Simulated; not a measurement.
# CaPb3, r2SCAN: a self-consistent calculation at fixed positions

Program: an electronic-structure code (development build), plane waves with its own PAW datasets. The cell is strained, with displaced atoms. It was generated, and needn't be a real material.

## Input

Lengths are in Å, energies in eV and positions fractional. Keys for the starting density, mixing and convergence are left out.

```yaml
crystal:
  lattice:
    - [4.781363, 0.015098, 0.029818]
    - [0.015098, 4.795554, 0.008564]
    - [0.029818, 0.008564, 4.757554]
  atoms:
    - { symbol: Ca, position: [0.968291, 0.05508, 0.9665] }
    - { symbol: Pb, position: [0.00071, 0.469373, 0.47281] }
    - { symbol: Pb, position: [0.457533, 0.944006, 0.505186] }
    - { symbol: Pb, position: [0.522495, 0.463677, 0.944498] }
kpoints:
  mp_grid: { grid: [4, 4, 4], shift: [0.0, 0.5, 0.5] }
magnetization:
  spin_polarized: false
scf:
  occupations: { method: fermi_dirac, width: 0.027 }
  lower_state_search: "off"
hamiltonian:
  pseudopotentials: { kind: paw }
  xc: r2scan
basis:
  ecutwfc: 500
```

## Result

- Free energy: -37585.1867 eV per cell, -9396.2967 eV per atom (its zero depends on the PAW datasets)
- Energy extrapolated to zero smearing: -37585.1850 eV per cell
- Valence electrons: 52
- k-points at the start of the run: 32
- Spin: not polarised

Electrons near each atom are the smooth valence density's integral over a sphere (radii in Å: Ca 1.40, Pb 1.40). The spheres may overlap, only waves up to 11 Å⁻¹ are summed, and the values aren't ionic charges.

| Atom | Electrons |
|---|---|
| Ca 1 | 8.51 |
| Pb 2 | 12.11 |
| Pb 3 | 12.10 |
| Pb 4 | 12.12 |

Long-wave Fourier components of the smooth valence density, as its integral over the cell times exp(-iG·r), in electrons:

| h k l | d, Å | Re | Im |
|---|---|---|---|
| 0 1 0 | 4.795 | -3.75 | -3.37 |
| 1 0 0 | 4.781 | -2.77 | 0.14 |
| 0 0 1 | 4.757 | -3.75 | 3.74 |
| 1 1 0 | 3.397 | -0.75 | -6.68 |
| 1 0 1 | 3.393 | -2.82 | 1.28 |
| 0 1 1 | 3.383 | -1.16 | -5.10 |
| 1 -1 0 | 3.375 | -3.66 | 2.52 |
| 0 1 -1 | 3.371 | -2.63 | -5.21 |
| 1 0 -1 | 3.351 | -1.59 | 7.77 |
| 1 1 1 | 2.779 | 23.6 | 9.45 |
| 1 -1 1 | 2.761 | 24.2 | 2.43 |
| 1 1 -1 | 2.749 | 23.6 | 0.65 |
| 1 -1 -1 | 2.745 | 23.0 | -5.54 |
| 0 2 0 | 2.398 | 18.1 | 5.43 |

This state isn't known to be the ground state.
